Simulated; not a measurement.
# Hf4Ga4Pb2, r2SCAN: a self-consistent calculation at fixed positions

Program: an electronic-structure code (development build), plane waves with its own PAW datasets. The cell is a known structure type with other elements put in, then strained and with its atoms displaced. It was generated, and needn't be a real material.

## Input

Lengths are in Å, energies in eV and positions fractional. Keys for the starting density, mixing and convergence are left out.

```yaml
crystal:
  lattice:
    - [7.595803, 0.1261, 0.083866]
    - [0.1261, 7.779007, 0.014526]
    - [0.04589, 0.007948, 4.150753]
  atoms:
    - { symbol: Hf, position: [0.171603, 0.679714, 0.512547] }
    - { symbol: Hf, position: [0.323303, 0.160895, 0.502588] }
    - { symbol: Hf, position: [0.832694, 0.341849, 0.527178] }
    - { symbol: Hf, position: [0.683845, 0.836779, 0.50016] }
    - { symbol: Ga, position: [0.36379, 0.868455, 0.99312] }
    - { symbol: Ga, position: [0.138508, 0.386626, 0.956459] }
    - { symbol: Ga, position: [0.625263, 0.152044, 0.994708] }
    - { symbol: Ga, position: [0.875594, 0.625864, 0.026025] }
    - { symbol: Pb, position: [0.993094, 0.992399, 0.004767] }
    - { symbol: Pb, position: [0.489225, 0.508213, 0.005881] }
kpoints:
  mp_grid: { grid: [3, 3, 4], shift: [0.5, 0.0, 0.5] }
magnetization:
  spin_polarized: false
scf:
  occupations: { method: gaussian, width: 0.1324 }
  lower_state_search: "off"
hamiltonian:
  pseudopotentials: { kind: paw }
  xc: r2scan
basis:
  ecutwfc: 500
```

## Result

- Free energy: -101934.2008 eV per cell, -10193.4201 eV per atom (its zero depends on the PAW datasets)
- Energy extrapolated to zero smearing: -101934.1804 eV per cell
- Valence electrons: 184
- k-points at the start of the run: 18
- Spin: not polarised

Electrons near each atom are the smooth valence density's integral over a sphere (radii in Å: Hf 1.40, Ga 1.40, Pb 1.40). The spheres may overlap, only waves up to 11 Å⁻¹ are summed, and the values aren't ionic charges.

| Atom | Electrons |
|---|---|
| Hf 1 | 23.65 |
| Hf 2 | 23.62 |
| Hf 3 | 23.60 |
| Hf 4 | 23.60 |
| Ga 5 | 12.04 |
| Ga 6 | 12.07 |
| Ga 7 | 12.00 |
| Ga 8 | 12.08 |
| Pb 9 | 12.04 |
| Pb 10 | 12.05 |

Long-wave Fourier components of the smooth valence density, as its integral over the cell times exp(-iG·r), in electrons:

| h k l | d, Å | Re | Im |
|---|---|---|---|
| 0 1 0 | 7.776 | -0.65 | 2.75 |
| 1 0 0 | 7.591 | 2.86 | -1.47 |
| 1 1 0 | 5.523 | -18.1 | 1.78 |
| 1 -1 0 | 5.345 | -20.4 | -4.14 |
| 0 0 1 | 4.150 | -20.2 | 6.77 |
| 0 2 0 | 3.888 | -22.9 | 2.91 |
| 2 0 0 | 3.796 | -30.9 | 3.79 |
| 1 0 1 | 3.676 | -0.51 | 1.36 |
| 0 1 1 | 3.666 | 1.24 | -3.49 |
| 0 1 -1 | 3.656 | -7.93 | 1.80 |
| 1 0 -1 | 3.608 | -4.63 | -3.32 |
| 1 2 0 | 3.507 | -28.8 | 3.85 |
| 2 1 0 | 3.456 | 21.1 | -2.10 |
| 1 -2 0 | 3.415 | 31.1 | -3.32 |

This state isn't known to be the ground state.
